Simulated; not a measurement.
# Ni4N2, B3LYP: a self-consistent calculation at fixed positions

Program: an electronic-structure code (development build), plane waves with its own PAW datasets. The cell is a known structure type with other elements put in, then strained and with its atoms displaced. It was generated, and needn't be a real material.

## Input

Lengths are in Å, energies in eV and positions fractional. Keys for the starting density, mixing and convergence are left out.

```yaml
crystal:
  lattice:
    - [2.837277, -0.014453, -0.023147]
    - [-0.023328, 4.630773, 0.100186]
    - [-0.035241, 0.094502, 4.418361]
  atoms:
    - { symbol: Ni, position: [0.013523, 0.291381, 0.262861], spin: 2.0 }
    - { symbol: Ni, position: [0.473334, 0.201827, 0.740868], spin: 2.0 }
    - { symbol: Ni, position: [0.968236, 0.694079, 0.766749], spin: 2.0 }
    - { symbol: Ni, position: [0.469138, 0.83786, 0.262738], spin: 2.0 }
    - { symbol: "N", position: [0.993795, 0.013564, 0.049959], spin: 0.0 }
    - { symbol: "N", position: [0.56187, 0.494825, 0.521191], spin: 0.0 }
kpoints:
  mp_grid: { grid: [6, 4, 4], shift: [0, 0, 0] }
magnetization:
  spin_polarized: true
scf:
  occupations: { method: fermi_dirac }
hamiltonian:
  pseudopotentials: { kind: paw }
  xc: b3lyp
basis:
  ecutwfc: 420
```

## Result

- Free energy: -24150.2068 eV per cell, -4025.0345 eV per atom (its zero depends on the PAW datasets)
- Energy extrapolated to zero smearing: -24150.1973 eV per cell
- Valence electrons: 82
- k-points at the start of the run: 52
- Spin: collinear
- Total spin moment of the cell: about -0.2 μB

Electrons near each atom are the smooth valence density's integral over a sphere (radii in Å: Ni 1.38, N 1.02). The spheres may overlap, only waves up to 11 Å⁻¹ are summed, and the values aren't ionic charges. The spin moments are the program's own, from other spheres that don't overlap.

| Atom | Electrons | Spin moment, μB |
|---|---|---|
| Ni 1 | 18.66 | -0.83 |
| Ni 2 | 18.42 | -0.90 |
| Ni 3 | 18.04 | 0.90 |
| Ni 4 | 18.43 | 0.77 |
| N 5 | 5.34 | -0.06 |
| N 6 | 5.23 | -0.03 |

Long-wave Fourier components of the smooth valence density, as its integral over the cell times exp(-iG·r), in electrons:

| h k l | d, Å | Re | Im |
|---|---|---|---|
| 0 1 0 | 4.627 | 3.47 | -2.56 |
| 0 0 1 | 4.415 | -1.96 | -0.77 |
| 0 1 1 | 3.265 | 4.36 | -3.87 |
| 0 1 -1 | 3.128 | 7.04 | 8.00 |
| 1 0 0 | 2.837 | 0.35 | -1.87 |
| 1 -1 0 | 2.429 | -8.45 | -3.95 |
| 1 1 0 | 2.408 | -14.7 | -2.76 |
| 1 0 -1 | 2.404 | 10.8 | 1.13 |
| 1 0 1 | 2.370 | 3.13 | -1.65 |
| 0 2 0 | 2.314 | -28.9 | 1.77 |
| 0 0 2 | 2.207 | -40.5 | 2.53 |
| 1 -1 -1 | 2.161 | -40.7 | -6.70 |
| 1 1 1 | 2.122 | -39.4 | -0.81 |
| 1 1 -1 | 2.106 | 39.9 | 6.31 |

This state isn't known to be the ground state.
